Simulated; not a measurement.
# Pu2B4, PBE +U: a self-consistent calculation at fixed positions

Program: an electronic-structure code (development build), plane waves with its own PAW datasets. The cell matches entry 1510812 of the Crystallography Open Database, at 1.000 times its volume per atom.

## Input

Lengths are in Å, energies in eV and positions fractional. Keys for the starting density, mixing and convergence are left out.

```yaml
crystal:
  lattice:
    - [3.18613204, 0.0, 3.94901577]
    - [-1.59306602, 2.75927115, 0.0]
    - [3.18613204, 0.0, -3.94901577]
  atoms:
    - { symbol: Pu, position: [0.0, 0.0, 0.0], spin: 5.0 }
    - { symbol: Pu, position: [0.5, 0.0, 0.5], spin: -5.0 }
    - { symbol: B, position: [0.41665, 0.6667, 0.91665], spin: 0.0 }
    - { symbol: B, position: [0.91665, 0.6667, 0.41665], spin: 0.0 }
    - { symbol: B, position: [0.0833, 0.3333, 0.5833], spin: 0.0 }
    - { symbol: B, position: [0.5833, 0.3333, 0.0833], spin: 0.0 }
kpoints:
  mp_grid: { grid: [4, 6, 4], shift: [0.0, 0.5, 0.0] }
magnetization:
  spin_polarized: true
scf:
  occupations: { method: fermi_dirac, width: 0.0255 }
hamiltonian:
  pseudopotentials: { kind: paw }
  xc: pbe
  hubbard:
    projectors: all-electron-ortho-atomic
    sites: [{ species: Pu, l: f, u_eff: 6.34 }]
basis:
  ecutwfc: 420
```

## Result

- Free energy: -30764.7100 eV per cell, -5127.4517 eV per atom (its zero depends on the PAW datasets)
- Energy extrapolated to zero smearing: -30764.7065 eV per cell
- Valence electrons: 44
- k-points at the start of the run: 48 (the crystal's symmetry wasn't imposed)
- Spin: collinear
- Total spin moment of the cell: about 0.0 μB

Electrons near each atom are the smooth valence density's integral over a sphere (radii in Å: Pu 1.40, B 1.15). The spheres may overlap, only waves up to 11 Å⁻¹ are summed, and the values aren't ionic charges. The spin moments are the program's own, from other spheres that don't overlap.

| Atom | Electrons | Spin moment, μB |
|---|---|---|
| Pu 1 | 13.56 | 4.58 |
| Pu 2 | 13.56 | -4.58 |
| B 3 | 3.17 | 0.00 |
| B 4 | 3.17 | 0.00 |
| B 5 | 3.17 | 0.00 |
| B 6 | 3.17 | 0.00 |

Long-wave Fourier components of the smooth valence density, as the integral over the cell of the density times exp(-iG·r), in electrons:

| h k l | d, Å | Re | Im |
|---|---|---|---|
| 1 0 -1 | 3.949 | 12.2 | 0.00 |
| 1 0 1 | 2.759 | 10.7 | 0.00 |
| 1 -1 1 | 2.759 | 10.6 | 0.00 |
| 0 1 0 | 2.759 | 10.6 | 0.00 |
| 0 0 2 | 2.262 | 10.8 | 0.00 |
| 0 1 -2 | 2.262 | 10.8 | 0.00 |
| 2 0 0 | 2.262 | 10.8 | 0.00 |
| 2 -1 0 | 2.262 | 10.8 | 0.00 |
| 1 1 -1 | 2.262 | 10.8 | 0.00 |
| 1 -1 -1 | 2.262 | 10.8 | 0.00 |
| 2 0 -2 | 1.974 | 8.80 | 0.00 |
| 1 0 -3 | 1.606 | 2.93 | 0.00 |
| 1 1 -3 | 1.606 | 2.98 | 0.00 |
| 3 0 -1 | 1.606 | 2.93 | 0.00 |

This state isn't known to be the ground state. An open f shell has many self-consistent states, and a run often ends in a higher one.
